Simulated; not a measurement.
# Ag2O2Ni, HSE06: a self-consistent calculation at fixed positions

Program: an electronic-structure code (development build), plane waves with its own PAW datasets. The cell matches entry 1528977 of the Crystallography Open Database, at 1.046 times its volume per atom.

## Input

Lengths are in Å, energies in eV and positions fractional. Keys for the starting density, mixing and convergence are left out.

```yaml
crystal:
  lattice:
    - [1.47921076, 0.8540236, 8.15057361]
    - [-1.47921076, 0.8540236, 8.15057361]
    - [0.0, -1.70804719, 8.15057361]
  atoms:
    - { symbol: Ag, position: [0.2137, 0.2137, 0.2137] }
    - { symbol: Ag, position: [0.7863, 0.7863, 0.7863] }
    - { symbol: O, position: [0.3762, 0.3762, 0.3762] }
    - { symbol: O, position: [0.6238, 0.6238, 0.6238] }
    - { symbol: Ni, position: [0.0, 0.0, 0.0], spin: 2.0 }
kpoints:
  mp_grid: { grid: [7, 7, 7], shift: [0, 0, 0] }
magnetization:
  spin_polarized: true
scf:
  occupations: { method: gaussian, width: 0.1511 }
hamiltonian:
  pseudopotentials: { kind: paw }
  xc: hse06
basis:
  ecutwfc: 420
```

## Result

- Free energy: -22157.0871 eV per cell, -4431.4174 eV per atom (its zero depends on the PAW datasets)
- Energy extrapolated to zero smearing: -22157.0771 eV per cell
- Valence electrons: 68
- k-points at the start of the run: 44
- Spin: collinear
- Total spin moment of the cell: about 1.2 μB

Electrons near each atom are the smooth valence density's integral over a sphere (radii in Å: Ag 1.40, O 0.95, Ni 1.38). The spheres may overlap, only waves up to 11 Å⁻¹ are summed, and the values aren't ionic charges. The spin moments are the program's own, from other spheres that don't overlap.

| Atom | Electrons | Spin moment, μB |
|---|---|---|
| Ag 1 | 17.99 | 0.01 |
| Ag 2 | 17.99 | 0.01 |
| O 3 | 5.63 | -0.12 |
| O 4 | 5.63 | -0.12 |
| Ni 5 | 18.02 | 1.34 |

Long-wave Fourier components of the smooth valence density, as its integral over the cell times exp(-iG·r), in electrons:

| h k l | d, Å | Re | Im |
|---|---|---|---|
| 1 1 1 | 8.151 | 2.61 | 0.00 |
| 2 2 2 | 4.075 | 8.71 | 0.00 |
| 3 3 3 | 2.717 | 27.2 | 0.00 |
| 0 0 1 | 2.548 | 11.7 | 0.00 |
| 0 1 0 | 2.548 | 11.7 | 0.00 |
| 1 0 0 | 2.548 | 11.7 | 0.00 |
| 1 1 0 | 2.508 | -7.22 | 0.00 |
| 0 1 1 | 2.508 | -7.22 | 0.00 |
| 1 0 1 | 2.508 | -7.22 | 0.00 |
| 1 2 1 | 2.363 | 17.0 | 0.00 |
| 2 1 1 | 2.363 | 17.0 | 0.00 |
| 1 1 2 | 2.363 | 17.0 | 0.00 |
| 2 2 1 | 2.269 | 34.6 | 0.00 |
| 1 2 2 | 2.269 | 34.6 | 0.00 |

This state isn't known to be the ground state.
